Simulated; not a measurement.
# CdTiO3, r2SCANh: a self-consistent calculation at fixed positions

Program: an electronic-structure code (development build), plane waves with its own PAW datasets. The cell matches entry 1010902 of the Crystallography Open Database, at 0.990 times its volume per atom.

## Input

Lengths are in Å, energies in eV and positions fractional. Keys for the starting density, mixing and convergence are left out.

```yaml
crystal:
  lattice:
    - [3.737687, 0.0, 0.0]
    - [0.0, 3.737687, 0.0]
    - [0.0, 0.0, 3.737687]
  atoms:
    - { symbol: Cd, position: [0.0, 0.0, 0.0] }
    - { symbol: Ti, position: [0.5, 0.5, 0.5] }
    - { symbol: O, position: [0.0, 0.0, 0.5] }
    - { symbol: O, position: [0.5, 0.0, 0.0] }
    - { symbol: O, position: [0.0, 0.5, 0.0] }
kpoints:
  mp_grid: { grid: [3, 3, 3], shift: [0, 0, 0] }
magnetization:
  spin_polarized: false
scf:
  occupations: { method: gaussian, width: 0.0412 }
hamiltonian:
  pseudopotentials: { kind: paw }
  xc: r2scanh
basis:
  ecutwfc: 500
```

## Result

The hybrid ran on the mesh above. Its free energy and density were then corrected to a 5×5×5 mesh, by adding the change that an r2SCAN run showed between the two meshes.

- Free energy: -12468.6293 eV per cell, -2493.7259 eV per atom (its zero depends on the PAW datasets)
- Valence electrons: 50
- k-points at the start of the run: 4
- Spin: not polarised

Electrons near each atom are the smooth valence density's integral over a sphere (radii in Å: Cd 1.40, Ti 1.40, O 0.95). The spheres may overlap, only waves up to 11 Å⁻¹ are summed, and the values aren't ionic charges.

| Atom | Electrons |
|---|---|
| Cd 1 | 21.01 |
| Ti 2 | 10.17 |
| O 3 | 5.85 |
| O 4 | 5.85 |
| O 5 | 5.85 |

Long-wave Fourier components of the smooth valence density, as the integral over the cell of the density times exp(-iG·r), in electrons:

| h k l | d, Å | Re | Im |
|---|---|---|---|
| 0 0 1 | 3.738 | 12.0 | 0.00 |
| 0 1 0 | 3.738 | 12.0 | 0.00 |
| 1 0 0 | 3.738 | 12.0 | 0.00 |
| 0 1 1 | 2.643 | 14.5 | 0.00 |
| 0 1 -1 | 2.643 | 14.5 | 0.00 |
| 1 0 1 | 2.643 | 14.5 | 0.00 |
| 1 0 -1 | 2.643 | 14.5 | 0.00 |
| 1 1 0 | 2.643 | 14.5 | 0.00 |
| 1 -1 0 | 2.643 | 14.5 | 0.00 |
| 1 1 1 | 2.158 | -5.21 | 0.00 |
| 1 1 -1 | 2.158 | -5.21 | 0.00 |
| 1 -1 1 | 2.158 | -5.21 | 0.00 |
| 1 -1 -1 | 2.158 | -5.21 | 0.00 |
| 0 0 2 | 1.869 | 21.3 | 0.00 |

A later search on this cell and these settings reached a state 30 meV per atom lower, so the state above isn't the ground state.
